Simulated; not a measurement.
# Yb2Bi2Au2, PBE: a self-consistent calculation at fixed positions

Program: an electronic-structure code (development build), plane waves with its own PAW datasets. The cell is strained, with displaced atoms. It was generated, and needn't be a real material.

## Input

Lengths are in Å, energies in eV and positions fractional. Keys for the starting density, mixing and convergence are left out.

```yaml
crystal:
  lattice:
    - [-3.421519, -0.094468, 3.547924]
    - [3.4853, -0.016643, 3.611705]
    - [0.077826, 7.077246, -0.111111]
  atoms:
    - { symbol: Yb, position: [0.026719, 0.478137, 0.232057] }
    - { symbol: Yb, position: [0.493155, 0.008872, 0.767512] }
    - { symbol: Bi, position: [0.032747, 0.03369, 0.476462] }
    - { symbol: Bi, position: [0.55117, 0.419689, 0.98978] }
    - { symbol: Au, position: [0.998178, 0.00126, 0.999147] }
    - { symbol: Au, position: [0.519255, 0.447647, 0.490024] }
kpoints:
  mp_grid: { grid: [4, 4, 3], shift: [0.5, 0.5, 0.0] }
magnetization:
  spin_polarized: false
scf:
  occupations: { method: fermi_dirac }
  lower_state_search: "off"
hamiltonian:
  pseudopotentials: { kind: paw }
  xc: pbe
basis:
  ecutwfc: 420
```

## Result

- Free energy: -78682.6235 eV per cell, -13113.7706 eV per atom (its zero depends on the PAW datasets)
- Energy extrapolated to zero smearing: -78682.4698 eV per cell
- Valence electrons: 116
- k-points at the start of the run: 24
- Spin: not polarised

Electrons near each atom are the smooth valence density's integral over a sphere (radii in Å: Yb 1.40, Bi 1.40, Au 1.40). The spheres may overlap, only waves up to 11 Å⁻¹ are summed, and the values aren't ionic charges.

| Atom | Electrons |
|---|---|
| Yb 1 | 22.13 |
| Yb 2 | 22.17 |
| Bi 3 | 12.91 |
| Bi 4 | 13.05 |
| Au 5 | 17.82 |
| Au 6 | 17.74 |

Long-wave Fourier components of the smooth valence density, as its integral over the cell times exp(-iG·r), in electrons:

| h k l | d, Å | Re | Im |
|---|---|---|---|
| 0 0 1 | 7.073 | 5.05 | -2.08 |
| 0 1 0 | 5.016 | 2.17 | -17.3 |
| 1 0 0 | 4.923 | 0.19 | -0.90 |
| 1 0 -1 | 4.114 | 11.8 | 42.1 |
| 0 1 -1 | 4.102 | 11.0 | -35.2 |
| 0 1 1 | 4.081 | 7.33 | 37.7 |
| 1 0 1 | 3.971 | 6.32 | -34.9 |
| 1 1 0 | 3.578 | 8.23 | 1.52 |
| 0 0 2 | 3.537 | 9.60 | 5.62 |
| 1 -1 0 | 3.452 | 5.58 | -8.53 |
| 1 1 -1 | 3.234 | -2.60 | 3.83 |
| 1 1 1 | 3.153 | -3.09 | 1.15 |
| 1 -1 -1 | 3.131 | -11.8 | 1.96 |
| 1 -1 1 | 3.075 | 1.87 | -2.36 |

This state isn't known to be the ground state.
